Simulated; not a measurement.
# Br6Rh2, PBEsol: a self-consistent calculation at fixed positions

Program: an electronic-structure code (development build), plane waves with its own PAW datasets. The cell is a known structure type with other elements put in, at an estimated volume. It was generated, and needn't be a real material.

## Input

Lengths are in Å, energies in eV and positions fractional. Keys for the starting density, mixing and convergence are left out.

```yaml
crystal:
  lattice:
    - [3.108663, 5.381383, 0.0]
    - [3.108663, -5.381383, 0.0]
    - [2.072167, 0.0, -5.95044]
  atoms:
    - { symbol: Br, position: [0.226, 0.226, 0.781] }
    - { symbol: Br, position: [0.774, 0.774, 0.219] }
    - { symbol: Br, position: [0.425, 0.075, 0.219] }
    - { symbol: Br, position: [0.925, 0.575, 0.781] }
    - { symbol: Br, position: [0.575, 0.925, 0.781] }
    - { symbol: Br, position: [0.075, 0.425, 0.219] }
    - { symbol: Rh, position: [0.167, 0.833, 0.0] }
    - { symbol: Rh, position: [0.833, 0.167, 0.0] }
kpoints:
  mp_grid: { grid: [4, 4, 3], shift: [0.5, 0.5, 0.0] }
magnetization:
  spin_polarized: false
scf:
  occupations: { method: fermi_dirac, width: 0.0198 }
  lower_state_search: "off"
hamiltonian:
  pseudopotentials: { kind: paw }
  xc: pbesol
basis:
  ecutwfc: 420
```

## Result

- Free energy: -29099.6087 eV per cell, -3637.4511 eV per atom (its zero depends on the PAW datasets)
- Energy extrapolated to zero smearing: -29099.6087 eV per cell
- Valence electrons: 76
- k-points at the start of the run: 16
- Spin: not polarised

Electrons near each atom are the smooth valence density's integral over a sphere (radii in Å: Br 1.40, Rh 1.40). The spheres may overlap, only waves up to 11 Å⁻¹ are summed, and the values aren't ionic charges.

| Atom | Electrons |
|---|---|
| Br 1 | 6.18 |
| Br 2 | 6.18 |
| Br 3 | 6.20 |
| Br 4 | 6.20 |
| Br 5 | 6.20 |
| Br 6 | 6.20 |
| Rh 7 | 16.62 |
| Rh 8 | 16.62 |

Long-wave Fourier components of the smooth valence density, as its integral over the cell times exp(-iG·r), in electrons:

| h k l | d, Å | Re | Im |
|---|---|---|---|
| 0 0 1 | 5.950 | 36.2 | 0.00 |
| 1 -1 0 | 5.381 | -16.4 | 0.00 |
| 0 1 0 | 5.154 | 15.7 | 0.00 |
| 1 0 0 | 5.154 | 15.7 | 0.00 |
| 0 1 1 | 4.610 | 14.6 | 0.00 |
| 1 0 1 | 4.610 | 14.6 | 0.00 |
| 1 -1 1 | 3.991 | -13.1 | 0.00 |
| 1 -1 -1 | 3.991 | -13.1 | 0.00 |
| 0 1 -1 | 3.436 | 11.3 | 0.00 |
| 1 0 -1 | 3.436 | 11.3 | 0.00 |
| 1 1 1 | 3.062 | 20.1 | 0.00 |
| 1 -2 0 | 3.061 | -20.8 | 0.00 |
| 2 -1 0 | 3.061 | -20.8 | 0.00 |
| 0 1 2 | 2.975 | 9.86 | 0.00 |

This state isn't known to be the ground state.
